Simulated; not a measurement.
# Ag2Se6Ta2, a composed functional: a self-consistent calculation at fixed positions

Program: an electronic-structure code (development build), plane waves with its own PAW datasets. The cell is a known structure type with other elements put in, then strained and with its atoms displaced. It was generated, and needn't be a real material.

## Input

Lengths are in Å, energies in eV and positions fractional. Keys for the starting density, mixing and convergence are left out.

```yaml
crystal:
  lattice:
    - [3.546062, -0.009795, 0.00277]
    - [1.793432, -7.372289, -0.029713]
    - [-0.006358, -0.034275, -8.123111]
  atoms:
    - { symbol: Ag, position: [0.961248, 0.02686, 0.742427] }
    - { symbol: Ag, position: [0.048383, 0.983357, 0.24739] }
    - { symbol: Se, position: [0.895832, 0.199429, 0.020436] }
    - { symbol: Se, position: [0.133664, 0.789371, 0.537996] }
    - { symbol: Se, position: [0.722325, 0.62881, 0.831826] }
    - { symbol: Se, position: [0.324205, 0.357314, 0.340841] }
    - { symbol: Ta, position: [0.278236, 0.471138, 0.995571] }
    - { symbol: Ta, position: [0.727029, 0.527265, 0.516429] }
    - { symbol: Se, position: [0.692425, 0.65183, 0.200838] }
    - { symbol: Se, position: [0.30225, 0.347212, 0.669884] }
kpoints:
  mp_grid: { grid: [5, 3, 3], shift: [0.5, 0.0, 0.0] }
magnetization:
  spin_polarized: false
scf:
  occupations: { method: gaussian, width: 0.1842 }
  lower_state_search: "off"
hamiltonian:
  pseudopotentials: { kind: paw }
  xc: { exchange: { slater: 0.17, b88: 0.83 }, correlation: pbesol }
basis:
  ecutwfc: 420
```

## Result

- Free energy: -67791.9773 eV per cell, -6779.1977 eV per atom (its zero depends on the PAW datasets)
- Energy extrapolated to zero smearing: -67791.9721 eV per cell
- Valence electrons: 160
- k-points at the start of the run: 23
- Spin: not polarised

Electrons near each atom are the smooth valence density's integral over a sphere (radii in Å: Ag 1.40, Se 1.40, Ta 1.40). The spheres may overlap, only waves up to 11 Å⁻¹ are summed, and the values aren't ionic charges.

| Atom | Electrons |
|---|---|
| Ag 1 | 18.04 |
| Ag 2 | 17.98 |
| Se 3 | 15.19 |
| Se 4 | 15.22 |
| Se 5 | 15.31 |
| Se 6 | 15.15 |
| Ta 7 | 11.19 |
| Ta 8 | 11.40 |
| Se 9 | 15.04 |
| Se 10 | 15.28 |

Long-wave Fourier components of the smooth valence density, as its integral over the cell times exp(-iG·r), in electrons:

| h k l | d, Å | Re | Im |
|---|---|---|---|
| 0 0 1 | 8.123 | -3.59 | 2.40 |
| 0 1 0 | 7.367 | -15.8 | -1.83 |
| 0 1 1 | 5.480 | 4.23 | -11.6 |
| 0 1 -1 | 5.434 | -0.49 | -8.31 |
| 0 0 2 | 4.061 | -18.2 | -7.91 |
| 0 2 0 | 3.684 | 10.5 | -3.40 |
| 0 1 2 | 3.570 | -18.9 | -10.2 |
| 0 1 -2 | 3.544 | -20.9 | 3.76 |
| 1 1 0 | 3.452 | 21.8 | -1.94 |
| 1 0 0 | 3.443 | 26.0 | -1.40 |
| 0 2 1 | 3.365 | 7.03 | -26.3 |
| 0 2 -1 | 3.344 | -2.84 | -28.3 |
| 1 1 1 | 3.177 | -5.64 | -15.2 |
| 1 1 -1 | 3.176 | 5.26 | -14.5 |

This state isn't known to be the ground state.
